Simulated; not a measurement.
# S, PBE: a self-consistent calculation at fixed positions

Program: an electronic-structure code (development build), plane waves with its own PAW datasets. The system is an isolated atom, molecule or cluster in a periodic box.

## Input

Lengths are in Å, energies in eV and positions fractional. Keys for the starting density, mixing and convergence are left out.

```yaml
crystal:
  lattice:
    - [8.48751, 0.0, 0.0]
    - [0.0, 11.849827, 0.0]
    - [0.0, 0.0, 9.258662]
  atoms:
    - { symbol: S, position: [0.418592, 0.996417, 0.527708] }
kpoints:
  mp_grid: { grid: [1, 1, 1], shift: [0.0, 0.0, 0.0] }
magnetization:
  spin_polarized: false
scf:
  occupations: { method: methfessel_paxton, width: 0.0348 }
  lower_state_search: "off"
hamiltonian:
  pseudopotentials: { kind: paw }
  xc: pbe
basis:
  ecutwfc: 420
```

## Result

- Free energy: -897.9939 eV per cell, -897.9939 eV per atom (its zero depends on the PAW datasets)
- Energy extrapolated to zero smearing: -897.9874 eV per cell
- Valence electrons: 6
- k-points at the start of the run: 1
- Spin: not polarised

Electrons near each atom are the smooth valence density's integral over a sphere (radii in Å: S 1.32). The spheres may overlap, only waves up to 11 Å⁻¹ are summed, and the values aren't ionic charges.

| Atom | Electrons |
|---|---|
| S 1 | 4.69 |

Long-wave Fourier components of the smooth valence density, as its integral over the cell times exp(-iG·r), in electrons:

| h k l | d, Å | Re | Im |
|---|---|---|---|
| 0 1 0 | 11.850 | 5.65 | 0.13 |
| 0 0 1 | 9.259 | -5.36 | 0.94 |
| 1 0 0 | 8.488 | -4.66 | -2.62 |
| 0 1 1 | 7.296 | -5.07 | 0.78 |
| 0 1 -1 | 7.296 | -5.03 | -1.00 |
| 1 1 0 | 6.900 | -4.34 | -2.57 |
| 1 -1 0 | 6.900 | -4.45 | -2.37 |
| 1 0 1 | 6.256 | 4.59 | 1.61 |
| 1 0 -1 | 6.256 | 3.76 | 3.08 |
| 0 2 0 | 5.925 | 4.74 | 0.21 |
| 1 1 1 | 5.533 | 4.29 | 1.62 |
| 1 1 -1 | 5.533 | 3.49 | 2.98 |
| 1 -1 1 | 5.533 | 4.36 | 1.42 |
| 1 -1 -1 | 5.533 | 3.61 | 2.82 |

This state isn't known to be the ground state.
